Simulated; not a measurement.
# Zn4Se4Cu4Br4, PBE: a self-consistent calculation at fixed positions

Program: an electronic-structure code (development build), plane waves with its own PAW datasets. The cell is a known structure type with other elements put in, then strained and with its atoms displaced. It was generated, and needn't be a real material.

## Input

Lengths are in Å, energies in eV and positions fractional. Keys for the starting density, mixing and convergence are left out.

```yaml
crystal:
  lattice:
    - [6.940258, -0.047751, 0.00042]
    - [-0.087714, 12.636074, 0.043209]
    - [0.000257, 0.014405, 4.212342]
  atoms:
    - { symbol: Zn, position: [0.139943, 0.253743, 0.994426] }
    - { symbol: Zn, position: [0.882699, 0.740631, 0.958796] }
    - { symbol: Zn, position: [0.606632, 0.246459, 0.037745] }
    - { symbol: Zn, position: [0.398426, 0.763588, 0.005277] }
    - { symbol: Se, position: [0.32063, 0.104048, 0.012199] }
    - { symbol: Se, position: [0.671148, 0.900768, 0.015187] }
    - { symbol: Se, position: [0.831593, 0.398924, 0.961099] }
    - { symbol: Se, position: [0.150595, 0.615009, 0.986813] }
    - { symbol: Cu, position: [0.210783, 0.032507, 0.483934] }
    - { symbol: Cu, position: [0.748226, 0.950782, 0.533089] }
    - { symbol: Cu, position: [0.741196, 0.456647, 0.492916] }
    - { symbol: Cu, position: [0.244659, 0.54271, 0.480703] }
    - { symbol: Br, position: [0.315943, 0.368163, 0.482869] }
    - { symbol: Br, position: [0.646537, 0.62721, 0.509531] }
    - { symbol: Br, position: [0.845329, 0.118373, 0.516307] }
    - { symbol: Br, position: [0.138459, 0.876347, 0.471376] }
kpoints:
  mp_grid: { grid: [3, 2, 4], shift: [0.5, 0.0, 0.0] }
magnetization:
  spin_polarized: false
scf:
  occupations: { method: fermi_dirac }
  lower_state_search: "off"
hamiltonian:
  pseudopotentials: { kind: paw }
  xc: pbe
basis:
  ecutwfc: 420
```

## Result

- Free energy: -72790.0453 eV per cell, -4549.3778 eV per atom (its zero depends on the PAW datasets)
- Energy extrapolated to zero smearing: -72790.0426 eV per cell
- Valence electrons: 216
- k-points at the start of the run: 14
- Spin: not polarised

Electrons near each atom are the smooth valence density's integral over a sphere (radii in Å: Zn 1.40, Se 1.40, Cu 1.40, Br 1.40). The spheres may overlap, only waves up to 11 Å⁻¹ are summed, and the values aren't ionic charges.

| Atom | Electrons |
|---|---|
| Zn 1 | 11.06 |
| Zn 2 | 11.01 |
| Zn 3 | 10.91 |
| Zn 4 | 10.95 |
| Se 5 | 15.16 |
| Se 6 | 15.21 |
| Se 7 | 15.13 |
| Se 8 | 15.10 |
| Cu 9 | 18.96 |
| Cu 10 | 18.88 |
| Cu 11 | 18.74 |
| Cu 12 | 18.61 |
| Br 13 | 6.13 |
| Br 14 | 6.14 |
| Br 15 | 6.18 |
| Br 16 | 6.40 |

Long-wave Fourier components of the smooth valence density, as its integral over the cell times exp(-iG·r), in electrons:

| h k l | d, Å | Re | Im |
|---|---|---|---|
| 0 1 0 | 12.635 | 1.68 | 2.47 |
| 1 0 0 | 6.940 | 5.23 | -0.06 |
| 0 2 0 | 6.317 | 32.6 | 3.14 |
| 1 -1 0 | 6.118 | -7.97 | -2.37 |
| 1 1 0 | 6.048 | -13.5 | -0.08 |
| 1 -2 0 | 4.704 | 65.3 | 7.28 |
| 1 2 0 | 4.640 | -54.7 | -2.09 |
| 0 0 1 | 4.212 | 6.76 | 0.68 |
| 0 3 0 | 4.212 | 3.67 | 2.83 |
| 0 1 1 | 4.004 | -2.42 | -1.99 |
| 0 1 -1 | 3.988 | 4.54 | 0.33 |
| 1 -3 0 | 3.623 | 9.13 | 0.43 |
| 1 0 1 | 3.601 | -13.2 | 5.13 |
| 1 0 -1 | 3.601 | 5.05 | -7.14 |

This state isn't known to be the ground state.
